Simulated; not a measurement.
# Sr8Br16, a composed functional: a self-consistent calculation at fixed positions

Program: an electronic-structure code (development build), plane waves with its own PAW datasets. The cell is a crystal's, with a point defect. It was generated, and needn't be a real material.

## Input

Lengths are in Å, energies in eV and positions fractional. Keys for the starting density, mixing and convergence are left out.

```yaml
crystal:
  lattice:
    - [0.070664, 7.280381, 7.386557]
    - [7.231766, 0.059641, 7.39758]
    - [7.234381, 0.084302, -7.400195]
  atoms:
    - { symbol: Sr, position: [0.000811, 0.999806, 0.000453] }
    - { symbol: Sr, position: [0.004954, 0.493476, 0.99893] }
    - { symbol: Sr, position: [0.496271, 0.001593, 0.994369] }
    - { symbol: Sr, position: [0.006008, 0.997133, 0.507229] }
    - { symbol: Sr, position: [0.501331, 0.504983, 0.009087] }
    - { symbol: Sr, position: [0.003116, 0.495018, 0.49976] }
    - { symbol: Sr, position: [0.502645, 0.991217, 0.491537] }
    - { symbol: Br, position: [0.50431, 0.499057, 0.500947] }
    - { symbol: Br, position: [0.253953, 0.117226, 0.128214] }
    - { symbol: Br, position: [0.242234, 0.632304, 0.129643] }
    - { symbol: Br, position: [0.753562, 0.124918, 0.122821] }
    - { symbol: Br, position: [0.247942, 0.132415, 0.623311] }
    - { symbol: Br, position: [0.753221, 0.62308, 0.118537] }
    - { symbol: Br, position: [0.252874, 0.62842, 0.626246] }
    - { symbol: Br, position: [0.752658, 0.124922, 0.629215] }
    - { symbol: Br, position: [0.761459, 0.62548, 0.629906] }
    - { symbol: Br, position: [0.750163, 0.371768, 0.373076] }
    - { symbol: Sr, position: [0.756273, 0.875443, 0.382245] }
    - { symbol: Br, position: [0.24599, 0.374171, 0.36921] }
    - { symbol: Br, position: [0.758904, 0.377599, 0.878677] }
    - { symbol: Br, position: [0.248805, 0.880681, 0.370616] }
    - { symbol: Br, position: [0.746917, 0.875245, 0.873118] }
    - { symbol: Br, position: [0.24885, 0.37287, 0.876042] }
    - { symbol: Br, position: [0.249909, 0.878325, 0.877658] }
kpoints:
  mp_grid: { grid: [3, 2, 2], shift: [0.0, 0.5, 0.0] }
magnetization:
  spin_polarized: false
scf:
  occupations: { method: fermi_dirac, width: 0.0213 }
  lower_state_search: "off"
hamiltonian:
  pseudopotentials: { kind: paw }
  xc: { exchange: slater, correlation: pbe }
basis:
  ecutwfc: 420
```

## Result

- Free energy: -69715.1495 eV per cell, -2904.7979 eV per atom (its zero depends on the PAW datasets)
- Energy extrapolated to zero smearing: -69715.1447 eV per cell
- Valence electrons: 192
- k-points at the start of the run: 6
- Spin: not polarised

Electrons near each atom are the smooth valence density's integral over a sphere (radii in Å: Sr 1.40, Br 1.40). The spheres may overlap, only waves up to 11 Å⁻¹ are summed, and the values aren't ionic charges.

| Atom | Electrons |
|---|---|
| Sr 1 | 7.98 |
| Sr 2 | 7.98 |
| Sr 3 | 8.00 |
| Sr 4 | 8.00 |
| Sr 5 | 7.96 |
| Sr 6 | 8.00 |
| Sr 7 | 8.01 |
| Br 8 | 5.91 |
| Br 9 | 6.04 |
| Br 10 | 6.02 |
| Br 11 | 6.02 |
| Br 12 | 6.04 |
| Br 13 | 6.03 |
| Br 14 | 5.97 |
| Br 15 | 5.97 |
| Br 16 | 5.99 |
| Br 17 | 6.03 |
| Sr 18 | 8.00 |
| Br 19 | 6.02 |
| Br 20 | 6.01 |
| Br 21 | 6.03 |
| Br 22 | 6.05 |
| Br 23 | 6.06 |
| Br 24 | 6.07 |

Long-wave Fourier components of the smooth valence density, as its integral over the cell times exp(-iG·r), in electrons:

| h k l | d, Å | Re | Im |
|---|---|---|---|
| 0 0 1 | 8.504 | 1.12 | -1.75 |
| 1 1 0 | 8.483 | -4.37 | -0.12 |
| 0 1 0 | 8.389 | 4.41 | 1.67 |
| 1 0 -1 | 8.373 | -2.71 | -2.57 |
| 1 1 -1 | 7.399 | 2.47 | -1.75 |
| 1 0 0 | 7.292 | 4.03 | 1.27 |
| 0 1 1 | 7.232 | -2.74 | -1.75 |
| 0 1 -1 | 5.202 | -3.48 | -0.53 |
| 1 1 1 | 5.186 | 3.39 | -1.82 |
| 2 1 -1 | 5.185 | 0.06 | -0.08 |
| 1 0 -2 | 5.173 | 3.63 | 2.13 |
| 1 2 0 | 5.171 | 0.01 | 0.87 |
| 1 -1 -1 | 5.085 | -0.14 | -1.14 |
| 1 1 -2 | 4.459 | -1.70 | 3.13 |

This state isn't known to be the ground state.
